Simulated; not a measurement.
# NaF6P, PBE: a self-consistent calculation at fixed positions

Program: an electronic-structure code (development build), plane waves with its own PAW datasets. The cell matches entry 1521416 of the Crystallography Open Database, at 0.988 times its volume per atom.

## Input

Lengths are in Å, energies in eV and positions fractional. Keys for the starting density, mixing and convergence are left out.

```yaml
crystal:
  lattice:
    - [0.0, 3.791086, 3.791086]
    - [3.791086, 0.0, 3.791086]
    - [3.791086, 3.791086, 0.0]
  atoms:
    - { symbol: Na, position: [0.5, 0.5, 0.5] }
    - { symbol: F, position: [0.7971, 0.2029, 0.2029] }
    - { symbol: F, position: [0.2029, 0.7971, 0.2029] }
    - { symbol: F, position: [0.2029, 0.7971, 0.7971] }
    - { symbol: F, position: [0.7971, 0.2029, 0.7971] }
    - { symbol: F, position: [0.2029, 0.2029, 0.7971] }
    - { symbol: F, position: [0.7971, 0.7971, 0.2029] }
    - { symbol: P, position: [0.0, 0.0, 0.0] }
kpoints:
  mp_grid: { grid: [4, 4, 4], shift: [0.0, 0.0, 0.0] }
magnetization:
  spin_polarized: false
scf:
  occupations: { method: gaussian, width: 0.0135 }
  lower_state_search: "off"
hamiltonian:
  pseudopotentials: { kind: paw }
  xc: pbe
basis:
  ecutwfc: 420
```

## Result

- Free energy: -7096.2881 eV per cell, -887.0360 eV per atom (its zero depends on the PAW datasets)
- Energy extrapolated to zero smearing: -7096.2881 eV per cell
- Valence electrons: 56
- k-points at the start of the run: 8
- Spin: not polarised

Electrons near each atom are the smooth valence density's integral over a sphere (radii in Å: Na 1.40, F 0.96, P 1.39). The spheres may overlap, only waves up to 11 Å⁻¹ are summed, and the values aren't ionic charges.

| Atom | Electrons |
|---|---|
| Na 1 | 8.39 |
| F 2 | 6.93 |
| F 3 | 6.93 |
| F 4 | 6.93 |
| F 5 | 6.93 |
| F 6 | 6.93 |
| F 7 | 6.93 |
| P 8 | 13.72 |

Long-wave Fourier components of the smooth valence density, as its integral over the cell times exp(-iG·r), in electrons:

| h k l | d, Å | Re | Im |
|---|---|---|---|
| 0 1 0 | 4.378 | 6.10 | 0.00 |
| 1 0 0 | 4.378 | 6.10 | 0.00 |
| 0 0 1 | 4.378 | 6.10 | 0.00 |
| 1 1 1 | 4.378 | 6.10 | 0.00 |
| 1 1 0 | 3.791 | 23.4 | 0.00 |
| 0 1 1 | 3.791 | 23.4 | 0.00 |
| 1 0 1 | 3.791 | 23.4 | 0.00 |
| 1 -1 0 | 2.681 | 0.65 | 0.00 |
| 0 1 -1 | 2.681 | 0.65 | 0.00 |
| 1 0 -1 | 2.681 | 0.65 | 0.00 |
| 1 2 1 | 2.681 | 0.65 | 0.00 |
| 2 1 1 | 2.681 | 0.65 | 0.00 |
| 1 1 2 | 2.681 | 0.65 | 0.00 |
| 1 -1 1 | 2.286 | -6.94 | 0.00 |

This state isn't known to be the ground state.
